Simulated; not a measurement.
# RhNb, a composed functional: a self-consistent calculation at fixed positions

Program: an electronic-structure code (development build), plane waves with its own PAW datasets. The cell matches entry 2310202 of the Crystallography Open Database, at 0.994 times its volume per atom.

## Input

Lengths are in Å, energies in eV and positions fractional. Keys for the starting density, mixing and convergence are left out.

```yaml
crystal:
  lattice:
    - [2.83600098, 0.0, 0.0]
    - [0.0, 2.83600098, 0.0]
    - [0.0, 0.0, 3.80095979]
  atoms:
    - { symbol: Rh, position: [0.5, 0.5, 0.5] }
    - { symbol: Nb, position: [0.0, 0.0, 0.0] }
kpoints:
  mp_grid: { grid: [6, 6, 5], shift: [0.0, 0.0, 0.5] }
magnetization:
  spin_polarized: false
scf:
  occupations: { method: fermi_dirac }
  lower_state_search: "off"
hamiltonian:
  pseudopotentials: { kind: paw }
  xc: { exchange: r2scan, correlation: pbe }
basis:
  ecutwfc: 500
```

## Result

- Free energy: -10978.6421 eV per cell, -5489.3211 eV per atom (its zero depends on the PAW datasets)
- Energy extrapolated to zero smearing: -10978.6184 eV per cell
- Valence electrons: 30
- k-points at the start of the run: 30
- Spin: not polarised

Electrons near each atom are the smooth valence density's integral over a sphere (radii in Å: Rh 1.40, Nb 1.40). The spheres may overlap, only waves up to 11 Å⁻¹ are summed, and the values aren't ionic charges.

| Atom | Electrons |
|---|---|
| Rh 1 | 16.56 |
| Nb 2 | 11.51 |

Long-wave Fourier components of the smooth valence density, as its integral over the cell times exp(-iG·r), in electrons:

| h k l | d, Å | Re | Im |
|---|---|---|---|
| 0 0 1 | 3.801 | -4.16 | 0.00 |
| 0 1 0 | 2.836 | -3.91 | 0.00 |
| 1 0 0 | 2.836 | -3.91 | 0.00 |
| 0 1 1 | 2.273 | 12.6 | 0.00 |
| 0 1 -1 | 2.273 | 12.6 | 0.00 |
| 1 0 1 | 2.273 | 12.6 | 0.00 |
| 1 0 -1 | 2.273 | 12.6 | 0.00 |
| 1 1 0 | 2.005 | 10.3 | 0.00 |
| 1 -1 0 | 2.005 | 10.3 | 0.00 |
| 0 0 2 | 1.901 | 9.46 | 0.00 |
| 1 1 1 | 1.774 | -2.55 | 0.00 |
| 1 1 -1 | 1.774 | -2.55 | 0.00 |
| 1 -1 1 | 1.774 | -2.55 | 0.00 |
| 1 -1 -1 | 1.774 | -2.55 | 0.00 |

This state isn't known to be the ground state.
